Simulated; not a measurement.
# Se4Au4, r2SCAN: a self-consistent calculation at fixed positions

Program: an electronic-structure code (development build), plane waves with its own PAW datasets. The cell matches entry 1510297 of the Crystallography Open Database, at 1.011 times its volume per atom.

## Input

Lengths are in Å, energies in eV and positions fractional. Keys for the starting density, mixing and convergence are left out.

```yaml
crystal:
  lattice:
    - [0.0, 3.703059, 0.0]
    - [6.122592, -1.85153, 0.0]
    - [1.92531, 0.0, -8.240932]
  atoms:
    - { symbol: Se, position: [0.329, 0.658, 0.313] }
    - { symbol: Se, position: [0.671, 0.342, 0.687] }
    - { symbol: Se, position: [0.393, 0.786, 0.725] }
    - { symbol: Se, position: [0.607, 0.214, 0.275] }
    - { symbol: Au, position: [0.3547, 0.7094, 0.0192] }
    - { symbol: Au, position: [0.6453, 0.2906, 0.9808] }
    - { symbol: Au, position: [0.0335, 0.067, 0.7039] }
    - { symbol: Au, position: [0.9665, 0.933, 0.2961] }
kpoints:
  mp_grid: { grid: [5, 3, 3], shift: [0.0, 0.5, 0.0] }
magnetization:
  spin_polarized: false
scf:
  occupations: { method: gaussian, width: 0.285 }
  lower_state_search: "off"
hamiltonian:
  pseudopotentials: { kind: paw }
  xc: r2scan
basis:
  ecutwfc: 500
```

## Result

- Free energy: -74567.4826 eV per cell, -9320.9353 eV per atom (its zero depends on the PAW datasets)
- Energy extrapolated to zero smearing: -74567.4734 eV per cell
- Valence electrons: 140
- k-points at the start of the run: 23
- Spin: not polarised

Electrons near each atom are the smooth valence density's integral over a sphere (radii in Å: Se 1.40, Au 1.40). The spheres may overlap, only waves up to 11 Å⁻¹ are summed, and the values aren't ionic charges.

| Atom | Electrons |
|---|---|
| Se 1 | 15.15 |
| Se 2 | 15.15 |
| Se 3 | 15.13 |
| Se 4 | 15.13 |
| Au 5 | 17.89 |
| Au 6 | 17.89 |
| Au 7 | 17.97 |
| Au 8 | 17.97 |

Long-wave Fourier components of the smooth valence density, as its integral over the cell times exp(-iG·r), in electrons:

| h k l | d, Å | Re | Im |
|---|---|---|---|
| 0 0 1 | 8.241 | 8.78 | 0.00 |
| 0 1 0 | 5.962 | 12.7 | 0.00 |
| 0 1 1 | 5.456 | -0.50 | 0.00 |
| 0 1 -1 | 4.380 | -20.8 | 0.00 |
| 0 0 2 | 4.120 | -38.0 | 0.00 |
| 0 1 2 | 3.821 | -30.9 | 0.00 |
| 1 0 0 | 3.537 | -20.3 | 0.00 |
| 1 -1 0 | 3.537 | -20.3 | 0.00 |
| 1 0 1 | 3.332 | -17.4 | 0.00 |
| 1 -1 -1 | 3.332 | -17.4 | 0.00 |
| 1 0 -1 | 3.173 | -13.1 | 0.00 |
| 1 -1 1 | 3.173 | -13.1 | 0.00 |
| 0 1 -2 | 3.078 | -14.2 | 0.00 |
| 0 2 1 | 3.033 | -30.9 | 0.00 |

This state isn't known to be the ground state.
